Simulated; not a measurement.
# PtAlSe6, HSE06: a self-consistent calculation at fixed positions

Program: an electronic-structure code (development build), plane waves with its own PAW datasets. The cell is a known structure type with other elements put in, then strained and with its atoms displaced. It was generated, and needn't be a real material.

## Input

Lengths are in Å, energies in eV and positions fractional. Keys for the starting density, mixing and convergence are left out.

```yaml
crystal:
  lattice:
    - [6.335328, 0.063601, 0.260401]
    - [-3.112584, 5.402338, -0.038382]
    - [0.203022, -3.525144, 5.817981]
  atoms:
    - { symbol: Pt, position: [0.993365, 0.979199, 0.995574] }
    - { symbol: Al, position: [0.524187, 0.010525, 0.491513] }
    - { symbol: Se, position: [0.259221, 0.899492, 0.771555] }
    - { symbol: Se, position: [0.890367, 0.132813, 0.744496] }
    - { symbol: Se, position: [0.651222, 0.520956, 0.750094] }
    - { symbol: Se, position: [0.759647, 0.153948, 0.264195] }
    - { symbol: Se, position: [0.122952, 0.867659, 0.234308] }
    - { symbol: Se, position: [0.376096, 0.507376, 0.245949] }
kpoints:
  mp_grid: { grid: [2, 2, 2], shift: [0, 0, 0] }
magnetization:
  spin_polarized: false
scf:
  occupations: { method: fermi_dirac }
hamiltonian:
  pseudopotentials: { kind: paw }
  xc: hse06
basis:
  ecutwfc: 420
```

## Result

The hybrid ran on the mesh above. Its free energy and density were then corrected to a 4×4×3 mesh, by adding the change that a PBE run showed between the two meshes.

- Free energy: -45883.1682 eV per cell, -5735.3960 eV per atom (its zero depends on the PAW datasets)
- Valence electrons: 117
- k-points at the start of the run: 8
- Spin: not polarised

Electrons near each atom are the smooth valence density's integral over a sphere (radii in Å: Pt 1.40, Al 1.40, Se 1.40). The spheres may overlap, only waves up to 11 Å⁻¹ are summed, and the values aren't ionic charges.

| Atom | Electrons |
|---|---|
| Pt 1 | 17.35 |
| Al 2 | 2.37 |
| Se 3 | 15.01 |
| Se 4 | 14.79 |
| Se 5 | 14.92 |
| Se 6 | 14.97 |
| Se 7 | 14.86 |
| Se 8 | 14.81 |

Long-wave Fourier components of the smooth valence density, as its integral over the cell times exp(-iG·r), in electrons:

| h k l | d, Å | Re | Im |
|---|---|---|---|
| 0 0 1 | 5.862 | 15.5 | 0.29 |
| 1 0 0 | 5.390 | 16.1 | 1.58 |
| 0 1 -1 | 5.143 | 14.4 | 1.83 |
| 1 -1 0 | 5.103 | 12.4 | -3.18 |
| 1 -1 1 | 4.728 | 27.0 | -1.42 |
| 0 1 0 | 4.689 | 25.2 | 0.99 |
| 1 0 -1 | 4.493 | 26.7 | -5.43 |
| 1 0 1 | 3.591 | 3.09 | -2.32 |
| 0 1 -2 | 3.365 | 3.62 | -0.50 |
| 1 -1 -1 | 3.328 | 2.48 | -7.43 |
| 1 1 -1 | 3.166 | -22.1 | 6.62 |
| 2 -1 0 | 3.159 | -15.9 | -0.54 |
| 1 -2 1 | 3.117 | -20.8 | -4.42 |
| 1 -1 2 | 3.025 | 10.7 | -2.83 |

This state isn't known to be the ground state.
